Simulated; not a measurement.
# S4As4Ni4, PBE: a self-consistent calculation at fixed positions

Program: an electronic-structure code (development build), plane waves with its own PAW datasets. The cell is a slab in vacuum. It was generated, and needn't be a real material.

## Input

Lengths are in Å, energies in eV and positions fractional. Keys for the starting density, mixing and convergence are left out.

```yaml
crystal:
  lattice:
    - [5.77121, 0.0, 0.0]
    - [-0.002653, -5.774595, 0.0]
    - [0.0, 0.0, 15.691637]
  atoms:
    - { symbol: S, position: [0.688366, 0.624493, 0.127457] }
    - { symbol: S, position: [0.887825, 0.124475, 0.022042] }
    - { symbol: S, position: [0.187498, 0.36475, 0.24417] }
    - { symbol: S, position: [0.379841, 0.848093, 0.316362] }
    - { symbol: As, position: [0.404079, 0.443119, 0.062515] }
    - { symbol: As, position: [0.087323, 0.951271, 0.110796] }
    - { symbol: As, position: [0.849518, 0.554778, 0.305996] }
    - { symbol: As, position: [0.57648, 0.077055, 0.250029] }
    - { symbol: Ni, position: [0.979125, 0.964866, 0.285607] }
    - { symbol: Ni, position: [0.506212, 0.483728, 0.267172] }
    - { symbol: Ni, position: [0.465955, 0.024976, 0.093866] }
    - { symbol: Ni, position: [0.9694, 0.537814, 0.075362] }
kpoints:
  mp_grid: { grid: [3, 3, 1], shift: [0.5, 0.5, 0.0] }
magnetization:
  spin_polarized: false
scf:
  occupations: { method: methfessel_paxton, width: 0.1457 }
  lower_state_search: "off"
hamiltonian:
  pseudopotentials: { kind: paw }
  xc: pbe
basis:
  ecutwfc: 420
```

## Result

- Free energy: -46388.7276 eV per cell, -3865.7273 eV per atom (its zero depends on the PAW datasets)
- Energy extrapolated to zero smearing: -46388.7236 eV per cell
- Valence electrons: 156
- k-points at the start of the run: 5
- Spin: not polarised

Electrons near each atom are the smooth valence density's integral over a sphere (radii in Å: S 1.32, As 1.40, Ni 1.38). The spheres may overlap, only waves up to 11 Å⁻¹ are summed, and the values aren't ionic charges.

| Atom | Electrons |
|---|---|
| S 1 | 5.82 |
| S 2 | 5.38 |
| S 3 | 5.48 |
| S 4 | 5.53 |
| As 5 | 13.99 |
| As 6 | 14.28 |
| As 7 | 14.07 |
| As 8 | 14.35 |
| Ni 9 | 17.33 |
| Ni 10 | 18.31 |
| Ni 11 | 17.49 |
| Ni 12 | 17.92 |

Long-wave Fourier components of the smooth valence density, as the integral over the cell of the density times exp(-iG·r), in electrons:

| h k l | d, Å | Re | Im |
|---|---|---|---|
| 0 0 1 | 15.692 | 52.2 | -113 |
| 0 0 2 | 7.846 | -31.8 | -36.4 |
| 0 1 0 | 5.775 | -0.94 | 1.21 |
| 1 0 0 | 5.771 | -3.42 | 4.70 |
| 0 1 1 | 5.419 | 2.65 | -6.56 |
| 0 1 -1 | 5.419 | -3.10 | -2.78 |
| 1 0 1 | 5.417 | 6.17 | -3.71 |
| 1 0 -1 | 5.417 | -8.26 | -14.6 |
| 0 0 3 | 5.231 | 28.7 | -6.60 |
| 0 1 2 | 4.651 | -8.78 | -7.71 |
| 0 1 -2 | 4.651 | -2.42 | 3.16 |
| 1 0 2 | 4.649 | -4.82 | -8.26 |
| 1 0 -2 | 4.649 | 21.2 | -18.0 |
| 1 -1 0 | 4.083 | 8.13 | -26.4 |

This state isn't known to be the ground state. Spin polarisation was switched off, and a magnetic state may lie much lower.
